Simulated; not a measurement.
# F6NaMnK2, PBE: a self-consistent calculation at fixed positions

Program: an electronic-structure code (development build), plane waves with its own PAW datasets. The cell is a slab in vacuum. It was generated, and needn't be a real material.

## Input

Lengths are in Å, energies in eV and positions fractional. Keys for the starting density, mixing and convergence are left out.

```yaml
crystal:
  lattice:
    - [5.621399, 0.0, 0.0]
    - [-0.164582, -6.072837, 0.0]
    - [0.0, 0.0, 15.666636]
  atoms:
    - { symbol: F, position: [0.097333, 0.089149, 0.180887] }
    - { symbol: F, position: [0.32681, 0.316669, 0.057944] }
    - { symbol: F, position: [0.610632, 0.616651, 0.203606] }
    - { symbol: F, position: [0.920715, 0.902253, 0.046744] }
    - { symbol: F, position: [0.362117, 0.880968, 0.063048] }
    - { symbol: F, position: [0.880932, 0.316212, 0.065824] }
    - { symbol: Na, position: [0.61238, 0.629323, 0.056303] }
    - { symbol: Mn, position: [0.128328, 0.100225, 0.057395] }
    - { symbol: K, position: [0.603476, 0.117676, 0.188469] }
    - { symbol: K, position: [0.123878, 0.59931, 0.193272] }
kpoints:
  mp_grid: { grid: [3, 3, 1], shift: [0.0, 0.5, 0.0] }
magnetization:
  spin_polarized: false
scf:
  occupations: { method: fermi_dirac }
  lower_state_search: "off"
hamiltonian:
  pseudopotentials: { kind: paw }
  xc: pbe
basis:
  ecutwfc: 420
```

## Result

- Free energy: -13317.2112 eV per cell, -1331.7211 eV per atom (its zero depends on the PAW datasets)
- Energy extrapolated to zero smearing: -13317.0441 eV per cell
- Valence electrons: 84
- k-points at the start of the run: 5
- Spin: not polarised

Electrons near each atom are the smooth valence density's integral over a sphere (radii in Å: F 0.96, Na 1.40, Mn 1.40, K 1.40). The spheres may overlap, only waves up to 11 Å⁻¹ are summed, and the values aren't ionic charges.

| Atom | Electrons |
|---|---|
| F 1 | 6.67 |
| F 2 | 6.78 |
| F 3 | 6.66 |
| F 4 | 6.80 |
| F 5 | 6.72 |
| F 6 | 6.70 |
| Na 7 | 8.35 |
| Mn 8 | 16.42 |
| K 9 | 7.81 |
| K 10 | 7.80 |

Long-wave Fourier components of the smooth valence density, as its integral over the cell times exp(-iG·r), in electrons:

| h k l | d, Å | Re | Im |
|---|---|---|---|
| 0 0 1 | 15.667 | 59.4 | -47.5 |
| 0 0 2 | 7.833 | 15.1 | -52.9 |
| 0 1 0 | 6.073 | 10.2 | -5.44 |
| 0 1 1 | 5.662 | 8.48 | -8.74 |
| 0 1 -1 | 5.662 | 12.2 | -2.81 |
| 1 0 0 | 5.619 | 5.88 | -7.58 |
| 1 0 1 | 5.289 | 3.53 | -8.66 |
| 1 0 -1 | 5.289 | 9.07 | -5.93 |
| 0 0 3 | 5.222 | -2.69 | -29.2 |
| 0 1 2 | 4.800 | 3.52 | -12.0 |
| 0 1 -2 | 4.800 | 13.9 | 2.53 |
| 1 0 2 | 4.566 | -0.03 | -9.70 |
| 1 0 -2 | 4.566 | 11.5 | -1.38 |
| 1 -1 0 | 4.181 | 19.5 | -0.32 |

This state isn't known to be the ground state.
